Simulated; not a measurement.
# VF3Rb, a composed functional: a self-consistent calculation at fixed positions

Program: an electronic-structure code (development build), plane waves with its own PAW datasets. The cell is a known structure type with other elements put in, at an estimated volume. It was generated, and needn't be a real material.

## Input

Lengths are in Å, energies in eV and positions fractional. Keys for the starting density, mixing and convergence are left out.

```yaml
crystal:
  lattice:
    - [4.288525, 0.0, 0.0]
    - [0.0, 4.288525, 0.0]
    - [0.0, 0.0, 4.288525]
  atoms:
    - { symbol: V, position: [0.5, 0.5, 0.5], spin: 2.0 }
    - { symbol: F, position: [0.5, 0.5, 0.0] }
    - { symbol: F, position: [0.0, 0.5, 0.5] }
    - { symbol: F, position: [0.5, 0.0, 0.5] }
    - { symbol: Rb, position: [0.0, 0.0, 0.0] }
kpoints:
  mp_grid: { grid: [3, 3, 3], shift: [0, 0, 0] }
magnetization:
  spin_polarized: true
scf:
  occupations: { method: gaussian, width: 0.1359 }
hamiltonian:
  pseudopotentials: { kind: paw }
  xc:
    exchange: pbe
    correlation: pbe
    exx: { coeff: 0.342, omega: 0.299 }
basis:
  ecutwfc: 420
```

## Result

The hybrid ran on the mesh above. Its free energy and density were then corrected to a 4×4×4 mesh, by adding the change that a PBE run showed between the two meshes.

- Free energy: -8612.8516 eV per cell, -1722.5703 eV per atom (its zero depends on the PAW datasets)
- Valence electrons: 43
- k-points at the start of the run: 4
- Spin: collinear
- Total spin moment of the cell: about 3.0 μB

Electrons near each atom are the smooth valence density's integral over a sphere (radii in Å: V 1.40, F 0.96, Rb 1.40). The spheres may overlap, only waves up to 11 Å⁻¹ are summed, and the values aren't ionic charges. The spin moments are the program's own, from other spheres that don't overlap.

| Atom | Electrons | Spin moment, μB |
|---|---|---|
| V 1 | 11.96 | 2.36 |
| F 2 | 6.77 | 0.02 |
| F 3 | 6.77 | 0.02 |
| F 4 | 6.77 | 0.02 |
| Rb 5 | 7.46 | 0.00 |

Long-wave Fourier components of the smooth valence density, as its integral over the cell times exp(-iG·r), in electrons:

| h k l | d, Å | Re | Im |
|---|---|---|---|
| 0 0 1 | 4.288 | -10.5 | 0.00 |
| 0 1 0 | 4.288 | -10.5 | 0.00 |
| 1 0 0 | 4.288 | -10.5 | 0.00 |
| 0 1 1 | 3.032 | 7.05 | 0.00 |
| 0 1 -1 | 3.032 | 7.05 | 0.00 |
| 1 0 1 | 3.032 | 7.05 | 0.00 |
| 1 0 -1 | 3.032 | 7.05 | 0.00 |
| 1 1 0 | 3.032 | 7.05 | 0.00 |
| 1 -1 0 | 3.032 | 7.05 | 0.00 |
| 1 1 1 | 2.476 | 10.5 | 0.00 |
| 1 1 -1 | 2.476 | 10.5 | 0.00 |
| 1 -1 1 | 2.476 | 10.5 | 0.00 |
| 1 -1 -1 | 2.476 | 10.5 | 0.00 |
| 0 0 2 | 2.144 | 21.5 | 0.00 |

This state isn't known to be the ground state.
